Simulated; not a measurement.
# Sc3SnB, PBE: a self-consistent calculation at fixed positions

Program: an electronic-structure code (development build), plane waves with its own PAW datasets. The cell is strained, with displaced atoms. It was generated, and needn't be a real material.

## Input

Lengths are in Å, energies in eV and positions fractional. Keys for the starting density, mixing and convergence are left out.

```yaml
crystal:
  lattice:
    - [4.577074, -0.023501, 0.034043]
    - [-0.023501, 4.520701, 0.024957]
    - [0.034043, 0.024957, 4.536843]
  atoms:
    - { symbol: Sc, position: [0.998715, 0.471917, 0.451461] }
    - { symbol: Sc, position: [0.467337, 0.999844, 0.500981] }
    - { symbol: Sc, position: [0.519009, 0.517517, 0.011248] }
    - { symbol: Sn, position: [0.979684, 0.000111, 0.038493] }
    - { symbol: B, position: [0.520994, 0.45491, 0.532674] }
kpoints:
  mp_grid: { grid: [4, 4, 4], shift: [0.5, 0.0, 0.0] }
magnetization:
  spin_polarized: false
scf:
  occupations: { method: fermi_dirac }
  lower_state_search: "off"
hamiltonian:
  pseudopotentials: { kind: paw }
  xc: pbe
basis:
  ecutwfc: 420
```

## Result

- Free energy: -12589.7021 eV per cell, -2517.9404 eV per atom (its zero depends on the PAW datasets)
- Energy extrapolated to zero smearing: -12589.6786 eV per cell
- Valence electrons: 50
- k-points at the start of the run: 32
- Spin: not polarised

Electrons near each atom are the smooth valence density's integral over a sphere (radii in Å: Sc 1.40, Sn 1.40, B 1.15). The spheres may overlap, only waves up to 11 Å⁻¹ are summed, and the values aren't ionic charges.

| Atom | Electrons |
|---|---|
| Sc 1 | 9.75 |
| Sc 2 | 9.78 |
| Sc 3 | 9.73 |
| Sn 4 | 12.41 |
| B 5 | 3.07 |

Long-wave Fourier components of the smooth valence density, as its integral over the cell times exp(-iG·r), in electrons:

| h k l | d, Å | Re | Im |
|---|---|---|---|
| 1 0 0 | 4.577 | 0.26 | 1.08 |
| 0 0 1 | 4.536 | 0.17 | -5.18 |
| 0 1 0 | 4.520 | 0.37 | -1.24 |
| 1 0 1 | 3.246 | 3.97 | -1.06 |
| 1 -1 0 | 3.233 | 3.81 | 0.08 |
| 0 1 1 | 3.220 | 2.83 | 2.39 |
| 1 1 0 | 3.199 | 3.69 | -2.73 |
| 1 0 -1 | 3.198 | 3.31 | 6.91 |
| 0 1 -1 | 3.184 | 3.22 | 2.25 |
| 1 1 1 | 2.637 | 21.8 | 1.33 |
| 1 -1 1 | 2.636 | 22.9 | 1.32 |
| 1 -1 -1 | 2.630 | 21.6 | 1.82 |
| 1 1 -1 | 2.592 | 21.9 | 1.77 |
| 2 0 0 | 2.288 | 20.7 | 2.17 |

This state isn't known to be the ground state.
